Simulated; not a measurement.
# PGa, a composed functional: a self-consistent calculation at fixed positions

Program: an electronic-structure code (development build), plane waves with its own PAW datasets. The cell is a crystal's, with a point defect. It was generated, and needn't be a real material.

## Input

Lengths are in Å, energies in eV and positions fractional. Keys for the starting density, mixing and convergence are left out.

```yaml
crystal:
  lattice:
    - [0.061049, 2.720771, 2.70576]
    - [2.732355, -0.015927, 2.782736]
    - [2.660718, 2.726111, 0.05571]
  atoms:
    - { symbol: P, position: [0.030715, 0.924799, 0.017586] }
    - { symbol: Ga, position: [0.247185, 0.380261, 0.178036] }
kpoints:
  mp_grid: { grid: [6, 6, 6], shift: [0.5, 0.0, 0.0] }
magnetization:
  spin_polarized: false
scf:
  occupations: { method: fermi_dirac }
  lower_state_search: "off"
hamiltonian:
  pseudopotentials: { kind: paw }
  xc: { exchange: r2scan, correlation: pbesol }
basis:
  ecutwfc: 500
```

## Result

- Free energy: -4554.0375 eV per cell, -2277.0187 eV per atom (its zero depends on the PAW datasets)
- Energy extrapolated to zero smearing: -4554.0332 eV per cell
- Valence electrons: 18
- k-points at the start of the run: 108
- Spin: not polarised

Electrons near each atom are the smooth valence density's integral over a sphere (radii in Å: P 1.39, Ga 1.40). The spheres may overlap, only waves up to 11 Å⁻¹ are summed, and the values aren't ionic charges.

| Atom | Electrons |
|---|---|
| P 1 | 5.54 |
| Ga 2 | 12.68 |

Long-wave Fourier components of the smooth valence density, as its integral over the cell times exp(-iG·r), in electrons:

| h k l | d, Å | Re | Im |
|---|---|---|---|
| 0 1 0 | 3.186 | -4.89 | -5.29 |
| 1 1 1 | 3.161 | 5.21 | 9.07 |
| 0 0 1 | 3.074 | 5.94 | -8.45 |
| 1 0 0 | 3.066 | 2.09 | -9.53 |
| 1 0 1 | 2.731 | -6.23 | -4.36 |
| 1 1 0 | 2.714 | -4.56 | 6.58 |
| 0 1 1 | 2.664 | -6.61 | 3.56 |
| 1 2 1 | 1.950 | 2.70 | -6.11 |
| 0 1 -1 | 1.933 | 2.01 | -6.31 |
| 2 1 1 | 1.918 | 6.59 | -2.21 |
| 1 -1 0 | 1.910 | 4.40 | 4.83 |
| 1 1 2 | 1.903 | 6.87 | 0.70 |
| 1 0 -1 | 1.856 | 6.08 | -2.78 |
| 1 2 0 | 1.661 | 5.77 | -0.41 |

This state isn't known to be the ground state.
